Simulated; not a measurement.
# Fe2C2O6, PBEsol: a self-consistent calculation at fixed positions

Program: an electronic-structure code (development build), plane waves with its own PAW datasets. The cell matches entry 9000098 of the Crystallography Open Database, at 1.043 times its volume per atom.

## Input

Lengths are in Å, energies in eV and positions fractional. Keys for the starting density, mixing and convergence are left out.

```yaml
crystal:
  lattice:
    - [2.37741327, 1.37259907, 5.1966004]
    - [-2.37741327, 1.37259907, 5.1966004]
    - [0.0, -2.74519815, 5.1966004]
  atoms:
    - { symbol: Fe, position: [0.0, 0.0, 0.0] }
    - { symbol: Fe, position: [0.5, 0.5, 0.5] }
    - { symbol: C, position: [0.25, 0.25, 0.25] }
    - { symbol: C, position: [0.75, 0.75, 0.75] }
    - { symbol: O, position: [0.5243, 0.9757, 0.25] }
    - { symbol: O, position: [0.25, 0.5243, 0.9757] }
    - { symbol: O, position: [0.9757, 0.25, 0.5243] }
    - { symbol: O, position: [0.4757, 0.0243, 0.75] }
    - { symbol: O, position: [0.75, 0.4757, 0.0243] }
    - { symbol: O, position: [0.0243, 0.75, 0.4757] }
kpoints:
  mp_grid: { grid: [5, 5, 5], shift: [0.5, 0.5, 0.5] }
magnetization:
  spin_polarized: false
scf:
  occupations: { method: fermi_dirac }
  lower_state_search: "off"
hamiltonian:
  pseudopotentials: { kind: paw }
  xc: pbesol
basis:
  ecutwfc: 420
```

## Result

- Free energy: -12749.9060 eV per cell, -1274.9906 eV per atom (its zero depends on the PAW datasets)
- Energy extrapolated to zero smearing: -12749.8047 eV per cell
- Valence electrons: 76
- k-points at the start of the run: 19
- Spin: not polarised

Electrons near each atom are the smooth valence density's integral over a sphere (radii in Å: Fe 1.40, C 1.06, O 0.95). The spheres may overlap, only waves up to 11 Å⁻¹ are summed, and the values aren't ionic charges.

| Atom | Electrons |
|---|---|
| Fe 1 | 15.33 |
| Fe 2 | 15.33 |
| C 3 | 5.74 |
| C 4 | 5.74 |
| O 5 | 5.87 |
| O 6 | 5.87 |
| O 7 | 5.87 |
| O 8 | 5.87 |
| O 9 | 5.87 |
| O 10 | 5.87 |

Long-wave Fourier components of the smooth valence density, as its integral over the cell times exp(-iG·r), in electrons:

| h k l | d, Å | Re | Im |
|---|---|---|---|
| 1 1 0 | 3.641 | 13.3 | 0.00 |
| 0 1 1 | 3.641 | 13.3 | 0.00 |
| 1 0 1 | 3.641 | 13.3 | 0.00 |
| 1 1 2 | 2.831 | 31.5 | 0.00 |
| 1 2 1 | 2.831 | 31.5 | 0.00 |
| 2 1 1 | 2.831 | 31.5 | 0.00 |
| 2 2 2 | 2.598 | -6.33 | 0.00 |
| 0 1 -1 | 2.377 | 13.2 | 0.00 |
| 1 0 -1 | 2.377 | 13.2 | 0.00 |
| 1 -1 0 | 2.377 | 13.2 | 0.00 |
| 1 2 0 | 2.162 | -15.0 | 0.00 |
| 2 1 0 | 2.162 | 15.0 | 0.00 |
| 0 1 2 | 2.162 | -15.0 | 0.00 |
| 0 2 1 | 2.162 | 15.0 | 0.00 |

This state isn't known to be the ground state.
